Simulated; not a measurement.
# Eu2As2Mn2F2, PBE: a self-consistent calculation at fixed positions

Program: an electronic-structure code (development build), plane waves with its own PAW datasets. The cell is strained, with displaced atoms. It was generated, and needn't be a real material.

## Input

Lengths are in Å, energies in eV and positions fractional. Keys for the starting density, mixing and convergence are left out.

```yaml
crystal:
  lattice:
    - [4.360896, -0.02881, -0.030904]
    - [-0.02881, 4.12775, -0.079444]
    - [-0.0681, -0.175063, 9.379721]
  atoms:
    - { symbol: Eu, position: [0.499692, 0.0053, 0.341279] }
    - { symbol: Eu, position: [0.006842, 0.572499, 0.63339] }
    - { symbol: As, position: [0.029192, 0.429175, 0.215919] }
    - { symbol: As, position: [0.42741, 0.025426, 0.810685] }
    - { symbol: Mn, position: [0.903957, 0.058325, 0.000124] }
    - { symbol: Mn, position: [0.486767, 0.501578, 0.029692] }
    - { symbol: F, position: [0.452277, 0.523345, 0.539718] }
    - { symbol: F, position: [0.962562, 0.963355, 0.505195] }
kpoints:
  mp_grid: { grid: [4, 4, 2], shift: [0.0, 0.5, 0.0] }
magnetization:
  spin_polarized: false
scf:
  occupations: { method: methfessel_paxton, width: 0.0346 }
  lower_state_search: "off"
hamiltonian:
  pseudopotentials: { kind: paw }
  xc: pbe
basis:
  ecutwfc: 420
```

## Result

- Free energy: -36648.8508 eV per cell, -4581.1063 eV per atom (its zero depends on the PAW datasets)
- Energy extrapolated to zero smearing: -36648.8517 eV per cell
- Valence electrons: 108
- k-points at the start of the run: 16
- Spin: not polarised

Electrons near each atom are the smooth valence density's integral over a sphere (radii in Å: Eu 1.40, As 1.40, Mn 1.40, F 0.96). The spheres may overlap, only waves up to 11 Å⁻¹ are summed, and the values aren't ionic charges.

| Atom | Electrons |
|---|---|
| Eu 1 | 14.68 |
| Eu 2 | 14.88 |
| As 3 | 14.02 |
| As 4 | 13.89 |
| Mn 5 | 14.06 |
| Mn 6 | 14.00 |
| F 7 | 6.73 |
| F 8 | 6.75 |

Long-wave Fourier components of the smooth valence density, as its integral over the cell times exp(-iG·r), in electrons:

| h k l | d, Å | Re | Im |
|---|---|---|---|
| 0 0 1 | 9.374 | 4.43 | -2.99 |
| 0 0 2 | 4.687 | 9.08 | -5.74 |
| 1 0 0 | 4.360 | -1.00 | -2.58 |
| 0 1 0 | 4.125 | 1.32 | -4.05 |
| 1 0 -1 | 3.976 | -8.47 | 5.57 |
| 1 0 1 | 3.931 | -1.81 | 2.73 |
| 0 1 -1 | 3.830 | 9.62 | -15.5 |
| 0 1 1 | 3.724 | -5.40 | -6.97 |
| 1 0 -2 | 3.216 | -0.78 | 34.4 |
| 1 0 2 | 3.169 | 1.08 | -13.5 |
| 0 1 -2 | 3.157 | -6.04 | -32.1 |
| 0 0 3 | 3.125 | 12.4 | 7.11 |
| 0 1 2 | 3.040 | 2.93 | 37.4 |
| 1 -1 0 | 3.018 | -8.35 | 7.84 |

A later search on this cell and these settings reached a state 1.2 meV per atom lower, so the state above isn't the ground state.
